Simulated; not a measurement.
# O4Ca4Co4, PBE: a self-consistent calculation at fixed positions

Program: an electronic-structure code (development build), plane waves with its own PAW datasets. The cell is a known structure type with other elements put in, at an estimated volume. It was generated, and needn't be a real material.

## Input

Lengths are in Å, energies in eV and positions fractional. Keys for the starting density, mixing and convergence are left out.

```yaml
crystal:
  lattice:
    - [0.0, 0.0, 4.71015424]
    - [4.47313373, -4.47313373, 2.35507712]
    - [4.47313373, 4.47313373, -2.35507712]
  atoms:
    - { symbol: O, position: [0.75, 0.18, 0.18] }
    - { symbol: O, position: [0.07, 0.18, 0.82] }
    - { symbol: O, position: [0.75, 0.82, 0.82] }
    - { symbol: O, position: [0.43, 0.82, 0.18] }
    - { symbol: Ca, position: [0.25, 0.18, 0.18] }
    - { symbol: Ca, position: [0.57, 0.18, 0.82] }
    - { symbol: Ca, position: [0.25, 0.82, 0.82] }
    - { symbol: Ca, position: [0.93, 0.82, 0.18] }
    - { symbol: Co, position: [0.897, 0.203, 0.497] }
    - { symbol: Co, position: [0.9, 0.497, 0.797] }
    - { symbol: Co, position: [0.603, 0.797, 0.503] }
    - { symbol: Co, position: [0.6, 0.503, 0.203] }
kpoints:
  mp_grid: { grid: [4, 3, 3], shift: [0.5, 0.5, 0.5] }
magnetization:
  spin_polarized: true
scf:
  occupations: { method: fermi_dirac, width: 0.018 }
hamiltonian:
  pseudopotentials: { kind: paw }
  xc: pbe
basis:
  ecutwfc: 420
```

## Result

- Free energy: -30046.6524 eV per cell, -2503.8877 eV per atom (its zero depends on the PAW datasets)
- Energy extrapolated to zero smearing: -30046.6498 eV per cell
- Valence electrons: 132
- k-points at the start of the run: 18
- Spin: collinear
- Total spin moment of the cell: about 4.0 μB

Electrons near each atom are the smooth valence density's integral over a sphere (radii in Å: O 0.95, Ca 1.40, Co 1.39). The spheres may overlap, only waves up to 11 Å⁻¹ are summed, and the values aren't ionic charges. The spin moments are the program's own, from other spheres that don't overlap.

| Atom | Electrons | Spin moment, μB |
|---|---|---|
| O 1 | 5.70 | -0.01 |
| O 2 | 5.70 | -0.01 |
| O 3 | 5.70 | -0.01 |
| O 4 | 5.70 | -0.01 |
| Ca 5 | 8.72 | -0.04 |
| Ca 6 | 8.72 | -0.04 |
| Ca 7 | 8.72 | -0.04 |
| Ca 8 | 8.72 | -0.04 |
| Co 9 | 16.50 | 1.27 |
| Co 10 | 16.50 | 1.27 |
| Co 11 | 16.50 | 1.27 |
| Co 12 | 16.50 | 1.27 |

Long-wave Fourier components of the smooth valence density, as its integral over the cell times exp(-iG·r), in electrons:

| h k l | d, Å | Re | Im |
|---|---|---|---|
| 0 0 1 | 6.326 | 1.66 | 0.00 |
| 0 1 0 | 6.326 | 1.66 | 0.00 |
| 0 1 1 | 4.473 | -7.92 | 0.00 |
| 0 1 -1 | 4.473 | -7.92 | 0.00 |
| 1 0 0 | 4.168 | 0.00 | 32.0 |
| 1 0 -1 | 4.168 | 0.00 | -32.0 |
| 1 1 0 | 4.168 | 0.00 | -32.0 |
| 1 1 -1 | 4.168 | 0.00 | 32.0 |
| 0 0 2 | 3.163 | -22.0 | 0.00 |
| 0 2 0 | 3.163 | -22.0 | 0.00 |
| 1 0 1 | 3.049 | 0.00 | 5.64 |
| 1 0 -2 | 3.049 | 0.00 | -6.63 |
| 1 1 1 | 3.049 | 0.00 | -6.63 |
| 1 1 -2 | 3.049 | 0.00 | 5.64 |

This state isn't known to be the ground state.
